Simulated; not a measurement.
# Se2CrCu, HSE06: a self-consistent calculation at fixed positions

Program: an electronic-structure code (development build), plane waves with its own PAW datasets. The cell matches entry 1534299 of the Crystallography Open Database, at 1.004 times its volume per atom.

## Input

Lengths are in Å, energies in eV and positions fractional. Keys for the starting density, mixing and convergence are left out.

```yaml
crystal:
  lattice:
    - [3.680239, 0.0, 0.0]
    - [-1.840119, 3.187181, 0.0]
    - [-1.840119, 1.062394, 6.464115]
  atoms:
    - { symbol: Se, position: [0.261, 0.739, 0.783] }
    - { symbol: Cr, position: [0.0, 0.0, 0.0] }
    - { symbol: Cu, position: [0.144, 0.856, 0.432] }
    - { symbol: Se, position: [0.739, 0.261, 0.217] }
kpoints:
  mp_grid: { grid: [3, 3, 2], shift: [0, 0, 0] }
magnetization:
  spin_polarized: false
scf:
  occupations: { method: fermi_dirac }
hamiltonian:
  pseudopotentials: { kind: paw }
  xc: hse06
basis:
  ecutwfc: 420
```

## Result

The hybrid ran on the mesh above. Its free energy and density were then corrected to a 6×6×3 mesh, by adding the change that a PBE run showed between the two meshes.

- Free energy: -20941.5209 eV per cell, -5235.3802 eV per atom (its zero depends on the PAW datasets)
- Valence electrons: 65
- k-points at the start of the run: 8
- Spin: not polarised

Electrons near each atom are the smooth valence density's integral over a sphere (radii in Å: Se 1.40, Cr 1.40, Cu 1.40). The spheres may overlap, only waves up to 11 Å⁻¹ are summed, and the values aren't ionic charges.

| Atom | Electrons |
|---|---|
| Se 1 | 15.19 |
| Cr 2 | 13.26 |
| Cu 3 | 18.62 |
| Se 4 | 15.24 |

Long-wave Fourier components of the smooth valence density, as its integral over the cell times exp(-iG·r), in electrons:

| h k l | d, Å | Re | Im |
|---|---|---|---|
| 0 0 1 | 6.464 | 2.41 | -7.32 |
| 0 0 2 | 3.232 | -1.16 | 11.4 |
| 0 1 0 | 3.145 | 17.3 | 11.7 |
| 1 0 0 | 3.145 | 17.3 | -11.7 |
| 1 -1 -1 | 3.145 | 17.2 | 11.7 |
| 0 1 1 | 3.028 | -15.8 | -14.3 |
| 1 0 -1 | 3.028 | -15.8 | 14.3 |
| 1 -1 0 | 3.028 | -15.8 | -14.3 |
| 0 1 -1 | 2.663 | 15.5 | -6.33 |
| 1 0 1 | 2.663 | 15.5 | 6.33 |
| 1 -1 -2 | 2.663 | 15.5 | -6.33 |
| 0 1 2 | 2.462 | -0.77 | 13.0 |
| 1 0 -2 | 2.462 | -0.77 | -13.0 |
| 1 -1 1 | 2.462 | -0.83 | 13.0 |

A later search on this cell and these settings reached a state 37 meV per atom lower, so the state above isn't the ground state.
